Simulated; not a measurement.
# Ba2Cd2Sb2F2Rb2SrH4, PBE: a self-consistent calculation at fixed positions

Program: an electronic-structure code (development build), plane waves with its own PAW datasets. The cell is a stack of two films. It was generated, and needn't be a real material.

## Input

Lengths are in Å, energies in eV and positions fractional. Keys for the starting density, mixing and convergence are left out.

```yaml
crystal:
  lattice:
    - [4.636423, -0.039143, 0.035373]
    - [-0.039143, 4.686369, 0.00856]
    - [0.138437, 0.033501, 18.141273]
  atoms:
    - { symbol: Ba, position: [0.937883, 0.832801, 0.504] }
    - { symbol: Ba, position: [0.43129, 0.3042, 0.116568] }
    - { symbol: Cd, position: [0.892278, 0.329523, 0.302181] }
    - { symbol: Cd, position: [0.431768, 0.808305, 0.311399] }
    - { symbol: Sb, position: [0.96237, 0.83901, 0.213073] }
    - { symbol: Sb, position: [0.457551, 0.309015, 0.404377] }
    - { symbol: F, position: [0.947805, 0.327881, 0.040813] }
    - { symbol: F, position: [0.403443, 0.788611, 0.036525] }
    - { symbol: Rb, position: [0.127158, 0.965474, 0.746408] }
    - { symbol: Rb, position: [0.616442, 0.475288, 0.911178] }
    - { symbol: Sr, position: [0.632758, 0.493057, 0.616225] }
    - { symbol: H, position: [0.159646, 0.989652, 0.913905] }
    - { symbol: H, position: [0.605661, 0.518135, 0.739509] }
    - { symbol: H, position: [0.635989, 0.980763, 0.63088] }
    - { symbol: H, position: [0.086994, 0.521109, 0.616061] }
kpoints:
  mp_grid: { grid: [4, 4, 1], shift: [0.5, 0.0, 0.5] }
magnetization:
  spin_polarized: false
scf:
  occupations: { method: gaussian, width: 0.022 }
  lower_state_search: "off"
hamiltonian:
  pseudopotentials: { kind: paw }
  xc: pbe
basis:
  ecutwfc: 420
```

## Result

- Free energy: -53141.9528 eV per cell, -3542.7969 eV per atom (its zero depends on the PAW datasets)
- Energy extrapolated to zero smearing: -53141.9511 eV per cell
- Valence electrons: 136
- k-points at the start of the run: 8
- Spin: not polarised

Electrons near each atom are the smooth valence density's integral over a sphere (radii in Å: Ba 1.40, Cd 1.40, Sb 1.40, F 0.96, Rb 1.40, Sr 1.40, H 0.66). The spheres may overlap, only waves up to 11 Å⁻¹ are summed, and the values aren't ionic charges.

| Atom | Electrons |
|---|---|
| Ba 1 | 7.39 |
| Ba 2 | 7.32 |
| Cd 3 | 18.78 |
| Cd 4 | 18.75 |
| Sb 5 | 13.15 |
| Sb 6 | 13.18 |
| F 7 | 6.64 |
| F 8 | 6.63 |
| Rb 9 | 7.45 |
| Rb 10 | 7.44 |
| Sr 11 | 8.17 |
| H 12 | 0.52 |
| H 13 | 0.62 |
| H 14 | 0.65 |
| H 15 | 0.67 |

Long-wave Fourier components of the smooth valence density, as its integral over the cell times exp(-iG·r), in electrons:

| h k l | d, Å | Re | Im |
|---|---|---|---|
| 0 0 1 | 18.140 | -12.0 | -46.5 |
| 0 0 2 | 9.070 | -18.2 | 13.0 |
| 0 0 3 | 6.046 | 30.5 | 7.80 |
| 0 1 0 | 4.686 | -7.50 | 0.64 |
| 1 0 0 | 4.636 | -6.10 | 6.11 |
| 0 1 1 | 4.541 | -0.59 | -1.16 |
| 0 0 4 | 4.535 | 4.78 | -22.9 |
| 0 1 -1 | 4.533 | 1.00 | 2.81 |
| 1 0 1 | 4.508 | 5.40 | -5.45 |
| 1 0 -1 | 4.475 | 3.78 | -3.01 |
| 0 1 2 | 4.170 | -3.05 | -11.5 |
| 0 1 -2 | 4.157 | -19.2 | -5.98 |
| 1 0 2 | 4.154 | -11.4 | -13.8 |
| 1 0 -2 | 4.102 | -14.8 | 11.8 |

This state isn't known to be the ground state.
